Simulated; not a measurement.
# Ta5Sr2O9, r2SCAN: a self-consistent calculation at fixed positions

Program: an electronic-structure code (development build), plane waves with its own PAW datasets. The cell is a known structure type with other elements put in, then strained and with its atoms displaced. It was generated, and needn't be a real material.

## Input

Lengths are in Å, energies in eV and positions fractional. Keys for the starting density, mixing and convergence are left out.

```yaml
crystal:
  lattice:
    - [4.163878, -0.007309, 0.054321]
    - [-0.007309, 4.16093, 0.057397]
    - [0.157959, 0.166901, 12.514442]
  atoms:
    - { symbol: Ta, position: [0.005789, 0.51462, 0.509268] }
    - { symbol: Ta, position: [0.506723, 0.976228, 0.499851] }
    - { symbol: Ta, position: [0.497069, 0.50361, 0.329624] }
    - { symbol: Ta, position: [0.505109, 0.502708, 0.667941] }
    - { symbol: Ta, position: [0.48869, 0.496303, 0.004971] }
    - { symbol: Sr, position: [0.990508, 0.986965, 0.15581] }
    - { symbol: Sr, position: [0.997505, 0.009457, 0.827214] }
    - { symbol: O, position: [0.506825, 0.008878, 0.002269] }
    - { symbol: O, position: [0.022365, 0.491186, 0.999649] }
    - { symbol: O, position: [0.50124, 0.490351, 0.173648] }
    - { symbol: O, position: [0.532355, 0.492257, 0.840175] }
    - { symbol: O, position: [0.488624, 0.014155, 0.33077] }
    - { symbol: O, position: [0.992102, 0.494169, 0.326339] }
    - { symbol: O, position: [0.490399, 0.001771, 0.666374] }
    - { symbol: O, position: [0.965018, 0.484842, 0.669266] }
    - { symbol: O, position: [0.018822, 0.971044, 0.501347] }
kpoints:
  mp_grid: { grid: [4, 4, 2], shift: [0.0, 0.5, 0.0] }
magnetization:
  spin_polarized: false
scf:
  occupations: { method: cold, width: 0.0732 }
  lower_state_search: "off"
hamiltonian:
  pseudopotentials: { kind: paw }
  xc: r2scan
basis:
  ecutwfc: 500
```

## Result

- Free energy: -61968.3994 eV per cell, -3873.0250 eV per atom (its zero depends on the PAW datasets)
- Energy extrapolated to zero smearing: -61968.3975 eV per cell
- Valence electrons: 139
- k-points at the start of the run: 16
- Spin: not polarised

Electrons near each atom are the smooth valence density's integral over a sphere (radii in Å: Ta 1.40, Sr 1.40, O 0.95). The spheres may overlap, only waves up to 11 Å⁻¹ are summed, and the values aren't ionic charges.

| Atom | Electrons |
|---|---|
| Ta 1 | 11.78 |
| Ta 2 | 11.66 |
| Ta 3 | 11.63 |
| Ta 4 | 11.69 |
| Ta 5 | 11.52 |
| Sr 6 | 7.95 |
| Sr 7 | 7.94 |
| O 8 | 5.74 |
| O 9 | 5.76 |
| O 10 | 5.77 |
| O 11 | 5.72 |
| O 12 | 5.80 |
| O 13 | 5.76 |
| O 14 | 5.82 |
| O 15 | 5.88 |
| O 16 | 5.92 |

Long-wave Fourier components of the smooth valence density, as its integral over the cell times exp(-iG·r), in electrons:

| h k l | d, Å | Re | Im |
|---|---|---|---|
| 0 0 1 | 12.508 | -14.6 | 0.33 |
| 0 0 2 | 6.254 | 13.0 | -2.88 |
| 0 0 3 | 4.169 | 11.6 | 1.17 |
| 1 0 0 | 4.163 | -19.5 | 0.73 |
| 0 1 0 | 4.160 | -19.6 | 1.03 |
| 1 0 1 | 3.981 | -5.30 | 1.29 |
| 0 1 1 | 3.980 | -3.33 | -3.28 |
| 1 0 -1 | 3.920 | -1.68 | -1.48 |
| 0 1 -1 | 3.915 | -4.45 | -3.87 |
| 0 1 2 | 3.508 | 5.85 | 3.18 |
| 1 0 2 | 3.507 | 4.62 | -3.62 |
| 1 0 -2 | 3.425 | 3.89 | -1.57 |
| 0 1 -2 | 3.421 | 4.25 | 2.42 |
| 0 0 4 | 3.127 | 10.6 | -3.80 |

This state isn't known to be the ground state.
